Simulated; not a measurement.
# N2F6H6Ga2, r2SCAN: a self-consistent calculation at fixed positions

Program: an electronic-structure code (development build), plane waves with its own PAW datasets. The cell is strained, with displaced atoms. It was generated, and needn't be a real material.

## Input

Lengths are in Å, energies in eV and positions fractional. Keys for the starting density, mixing and convergence are left out.

```yaml
crystal:
  lattice:
    - [-5.554276, -0.111639, 0.012975]
    - [-0.111639, -5.450361, -0.085373]
    - [0.044067, 2.802512, 4.942474]
  atoms:
    - { symbol: "N", position: [0.765801, 0.340383, 0.187376] }
    - { symbol: "N", position: [0.223154, 0.835179, 0.184961] }
    - { symbol: F, position: [0.716285, 0.96311, 0.41897] }
    - { symbol: F, position: [0.276789, 0.433732, 0.418139] }
    - { symbol: F, position: [0.499625, 0.416468, 0.819905] }
    - { symbol: F, position: [0.50011, 0.906222, 0.820367] }
    - { symbol: H, position: [0.715617, 0.54795, 0.261978] }
    - { symbol: H, position: [0.276712, 0.712278, 0.254063] }
    - { symbol: H, position: [0.276207, 0.055233, 0.271966] }
    - { symbol: H, position: [0.710689, 0.236493, 0.271539] }
    - { symbol: Ga, position: [0.757965, 0.167321, 0.819666] }
    - { symbol: Ga, position: [0.243468, 0.644014, 0.789775] }
    - { symbol: H, position: [0.935434, 0.372911, 0.228953] }
    - { symbol: H, position: [0.060647, 0.879012, 0.23482] }
    - { symbol: F, position: [0.986303, 0.385935, 0.767901] }
    - { symbol: F, position: [0.000429, 0.863844, 0.766136] }
kpoints:
  mp_grid: { grid: [3, 4, 4], shift: [0.0, 0.0, 0.0] }
magnetization:
  spin_polarized: false
scf:
  occupations: { method: tetrahedron }
  lower_state_search: "off"
hamiltonian:
  pseudopotentials: { kind: paw }
  xc: r2scan
basis:
  ecutwfc: 500
```

## Result

- Free energy: -13312.7598 eV per cell, -832.0475 eV per atom (its zero depends on the PAW datasets)
- Valence electrons: 84
- k-points at the start of the run: 26
- Spin: not polarised

Electrons near each atom are the smooth valence density's integral over a sphere (radii in Å: N 1.02, F 0.96, H 0.66, Ga 1.40). The spheres may overlap, only waves up to 11 Å⁻¹ are summed, and the values aren't ionic charges.

| Atom | Electrons |
|---|---|
| N 1 | 5.75 |
| N 2 | 5.64 |
| F 3 | 6.72 |
| F 4 | 6.76 |
| F 5 | 6.79 |
| F 6 | 6.76 |
| H 7 | 0.95 |
| H 8 | 1.04 |
| H 9 | 0.81 |
| H 10 | 1.03 |
| Ga 11 | 12.95 |
| Ga 12 | 13.22 |
| H 13 | 1.06 |
| H 14 | 1.14 |
| F 15 | 6.78 |
| F 16 | 6.81 |

Long-wave Fourier components of the smooth valence density, as its integral over the cell times exp(-iG·r), in electrons:

| h k l | d, Å | Re | Im |
|---|---|---|---|
| 1 0 0 | 5.551 | 0.43 | 0.52 |
| 0 0 1 | 4.898 | 6.18 | 26.0 |
| 0 1 -1 | 4.824 | 1.22 | 1.87 |
| 0 1 0 | 4.697 | -1.91 | -0.93 |
| 1 1 -1 | 3.703 | 21.2 | -17.5 |
| 1 0 1 | 3.683 | -0.83 | 3.04 |
| 1 0 -1 | 3.662 | -1.11 | 0.39 |
| 1 1 0 | 3.654 | 20.0 | 16.7 |
| 1 -1 1 | 3.583 | -20.4 | -17.7 |
| 1 -1 0 | 3.520 | -20.7 | 15.4 |
| 0 1 -2 | 2.840 | -0.26 | -3.10 |
| 2 0 0 | 2.775 | -13.4 | 0.08 |
| 0 1 1 | 2.762 | -1.04 | -2.36 |
| 0 2 -1 | 2.723 | -13.3 | -0.09 |

This state isn't known to be the ground state.
